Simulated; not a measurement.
# NiV2Se4, a composed functional: a self-consistent calculation at fixed positions

Program: an electronic-structure code (development build), plane waves with its own PAW datasets. The cell is strained, with displaced atoms. It was generated, and needn't be a real material.

## Input

Lengths are in Å, energies in eV and positions fractional. Keys for the starting density, mixing and convergence are left out.

```yaml
crystal:
  lattice:
    - [-0.008714, 3.36406, -0.061087]
    - [6.237158, -1.698432, -0.128988]
    - [2.803158, 0.090418, -5.568943]
  atoms:
    - { symbol: Ni, position: [0.013578, 0.964117, 0.024094], spin: 2.0 }
    - { symbol: V, position: [0.807585, 0.481497, 0.316716], spin: 2.0 }
    - { symbol: V, position: [0.226231, 0.533931, 0.685511], spin: 2.0 }
    - { symbol: Se, position: [0.623503, 0.279442, 0.027163] }
    - { symbol: Se, position: [0.288798, 0.732503, 0.002005] }
    - { symbol: Se, position: [0.158956, 0.166016, 0.591662] }
    - { symbol: Se, position: [0.843555, 0.764482, 0.465565] }
kpoints:
  mp_grid: { grid: [6, 4, 4], shift: [0.5, 0.5, 0.0] }
magnetization:
  spin_polarized: true
scf:
  occupations: { method: fermi_dirac, width: 0.0816 }
hamiltonian:
  pseudopotentials: { kind: paw }
  xc: { exchange: rpw86, correlation: lda }
basis:
  ecutwfc: 420
```

## Result

- Free energy: -33977.5643 eV per cell, -4853.9378 eV per atom (its zero depends on the PAW datasets)
- Energy extrapolated to zero smearing: -33977.5238 eV per cell
- Valence electrons: 108
- k-points at the start of the run: 48
- Spin: collinear, with every site's spin moment under 0.01 μB

Electrons near each atom are the smooth valence density's integral over a sphere (radii in Å: Ni 1.38, V 1.40, Se 1.40). The spheres may overlap, only waves up to 11 Å⁻¹ are summed, and the values aren't ionic charges.

| Atom | Electrons |
|---|---|
| Ni 1 | 18.27 |
| V 2 | 12.63 |
| V 3 | 12.66 |
| Se 4 | 15.23 |
| Se 5 | 15.77 |
| Se 6 | 15.22 |
| Se 7 | 15.62 |

Long-wave Fourier components of the smooth valence density, as its integral over the cell times exp(-iG·r), in electrons:

| h k l | d, Å | Re | Im |
|---|---|---|---|
| 0 1 0 | 5.495 | -1.82 | 6.69 |
| 0 0 1 | 5.493 | 9.59 | -0.35 |
| 0 1 1 | 5.349 | 17.9 | 1.80 |
| 1 -1 0 | 3.235 | 10.5 | -14.4 |
| 0 1 -1 | 3.201 | 7.51 | -1.03 |
| 1 0 0 | 3.196 | 20.0 | -4.83 |
| 0 2 1 | 3.116 | 12.4 | 13.3 |
| 0 1 2 | 3.115 | 10.5 | 1.04 |
| 1 0 1 | 2.995 | 13.2 | -5.70 |
| 1 -1 -1 | 2.924 | -1.57 | -8.52 |
| 0 2 0 | 2.747 | -8.37 | -1.42 |
| 0 0 2 | 2.746 | 35.5 | -12.6 |
| 0 2 2 | 2.675 | -38.1 | 6.55 |
| 1 -1 1 | 2.668 | -33.6 | -0.86 |

This state isn't known to be the ground state.
